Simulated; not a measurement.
# Tl2Zn2Se4, PBE: a self-consistent calculation at fixed positions

Program: an electronic-structure code (development build), plane waves with its own PAW datasets. The cell is a known structure type with other elements put in, at an estimated volume. It was generated, and needn't be a real material.

## Input

Lengths are in Å, energies in eV and positions fractional. Keys for the starting density, mixing and convergence are left out.

```yaml
crystal:
  lattice:
    - [0.0, 0.0, 6.378981]
    - [4.002644, -4.002644, 3.18949]
    - [4.002644, 4.002644, -3.18949]
  atoms:
    - { symbol: Tl, position: [0.25, 0.0, 0.0] }
    - { symbol: Tl, position: [0.75, 0.0, 0.0] }
    - { symbol: Zn, position: [0.75, 0.5, 0.5] }
    - { symbol: Zn, position: [0.25, 0.5, 0.5] }
    - { symbol: Se, position: [0.657, 0.5, 0.814] }
    - { symbol: Se, position: [0.157, 0.186, 0.5] }
    - { symbol: Se, position: [0.343, 0.5, 0.186] }
    - { symbol: Se, position: [0.843, 0.814, 0.5] }
kpoints:
  mp_grid: { grid: [4, 3, 3], shift: [0.0, 0.5, 0.5] }
magnetization:
  spin_polarized: false
scf:
  occupations: { method: fermi_dirac }
  lower_state_search: "off"
hamiltonian:
  pseudopotentials: { kind: paw }
  xc: pbe
basis:
  ecutwfc: 420
```

## Result

- Free energy: -51404.9022 eV per cell, -6425.6128 eV per atom (its zero depends on the PAW datasets)
- Energy extrapolated to zero smearing: -51404.7975 eV per cell
- Valence electrons: 114
- k-points at the start of the run: 14
- Spin: not polarised

Electrons near each atom are the smooth valence density's integral over a sphere (radii in Å: Tl 1.40, Zn 1.40, Se 1.40). The spheres may overlap, only waves up to 11 Å⁻¹ are summed, and the values aren't ionic charges.

| Atom | Electrons |
|---|---|
| Tl 1 | 11.08 |
| Tl 2 | 11.08 |
| Zn 3 | 11.54 |
| Zn 4 | 11.54 |
| Se 5 | 15.00 |
| Se 6 | 15.00 |
| Se 7 | 15.00 |
| Se 8 | 15.00 |

Long-wave Fourier components of the smooth valence density, as its integral over the cell times exp(-iG·r), in electrons:

| h k l | d, Å | Re | Im |
|---|---|---|---|
| 0 0 1 | 5.661 | -17.4 | 0.00 |
| 0 1 0 | 5.661 | -17.4 | 0.00 |
| 0 1 1 | 4.003 | 16.9 | 0.00 |
| 0 1 -1 | 4.003 | 16.9 | 0.00 |
| 2 1 -1 | 3.189 | 13.2 | 0.00 |
| 1 0 1 | 3.122 | -34.3 | 0.00 |
| 1 0 -2 | 3.122 | 34.3 | 0.00 |
| 1 1 1 | 3.122 | 34.3 | 0.00 |
| 1 1 -2 | 3.122 | -34.3 | 0.00 |
| 1 2 0 | 3.122 | -34.3 | 0.00 |
| 1 2 -1 | 3.122 | 34.3 | 0.00 |
| 1 -1 0 | 3.122 | 34.3 | 0.00 |
| 1 -1 -1 | 3.122 | -34.3 | 0.00 |
| 0 0 2 | 2.830 | 35.5 | 0.00 |

This state isn't known to be the ground state.
